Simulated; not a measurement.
# Ti2Sm2Ge2, PBE: a self-consistent calculation at fixed positions

Program: an electronic-structure code (development build), plane waves with its own PAW datasets. The cell matches entry 1521591 of the Crystallography Open Database, at 0.985 times its volume per atom.

## Input

Lengths are in Å, energies in eV and positions fractional. Keys for the starting density, mixing and convergence are left out.

```yaml
crystal:
  lattice:
    - [4.054327, 0.0, 0.0]
    - [0.0, 4.054327, 0.0]
    - [0.0, 0.0, 7.709689]
  atoms:
    - { symbol: Ti, position: [0.75, 0.25, 0.0] }
    - { symbol: Ti, position: [0.25, 0.75, 0.0] }
    - { symbol: Sm, position: [0.25, 0.25, 0.657] }
    - { symbol: Sm, position: [0.75, 0.75, 0.343] }
    - { symbol: Ge, position: [0.25, 0.25, 0.299] }
    - { symbol: Ge, position: [0.75, 0.75, 0.701] }
kpoints:
  mp_grid: { grid: [5, 5, 3], shift: [0.5, 0.5, 0.0] }
magnetization:
  spin_polarized: false
scf:
  occupations: { method: fermi_dirac }
  lower_state_search: "off"
hamiltonian:
  pseudopotentials: { kind: paw }
  xc: pbe
basis:
  ecutwfc: 420
```

## Result

- Free energy: -30071.7332 eV per cell, -5011.9555 eV per atom (its zero depends on the PAW datasets)
- Energy extrapolated to zero smearing: -30070.9460 eV per cell
- Valence electrons: 84
- k-points at the start of the run: 12
- Spin: not polarised

Electrons near each atom are the smooth valence density's integral over a sphere (radii in Å: Ti 1.40, Sm 1.40, Ge 1.40). The spheres may overlap, only waves up to 11 Å⁻¹ are summed, and the values aren't ionic charges.

| Atom | Electrons |
|---|---|
| Ti 1 | 10.73 |
| Ti 2 | 10.73 |
| Sm 3 | 13.79 |
| Sm 4 | 13.79 |
| Ge 5 | 13.12 |
| Ge 6 | 13.12 |

Long-wave Fourier components of the smooth valence density, as its integral over the cell times exp(-iG·r), in electrons:

| h k l | d, Å | Re | Im |
|---|---|---|---|
| 0 0 1 | 7.710 | -1.80 | 0.00 |
| 0 0 2 | 3.855 | -9.09 | 0.00 |
| 0 1 1 | 3.588 | -3.44 | 0.00 |
| 0 1 -1 | 3.588 | 3.44 | 0.00 |
| 1 0 1 | 3.588 | -3.44 | 0.00 |
| 1 0 -1 | 3.588 | 3.44 | 0.00 |
| 1 1 0 | 2.867 | -21.4 | 0.00 |
| 1 -1 0 | 2.867 | 21.4 | 0.00 |
| 0 1 2 | 2.794 | -3.92 | 0.00 |
| 0 1 -2 | 2.794 | 3.92 | 0.00 |
| 1 0 2 | 2.794 | -3.92 | 0.00 |
| 1 0 -2 | 2.794 | 3.92 | 0.00 |
| 1 1 1 | 2.687 | 27.1 | 0.00 |
| 1 1 -1 | 2.687 | 27.1 | 0.00 |

This state isn't known to be the ground state.
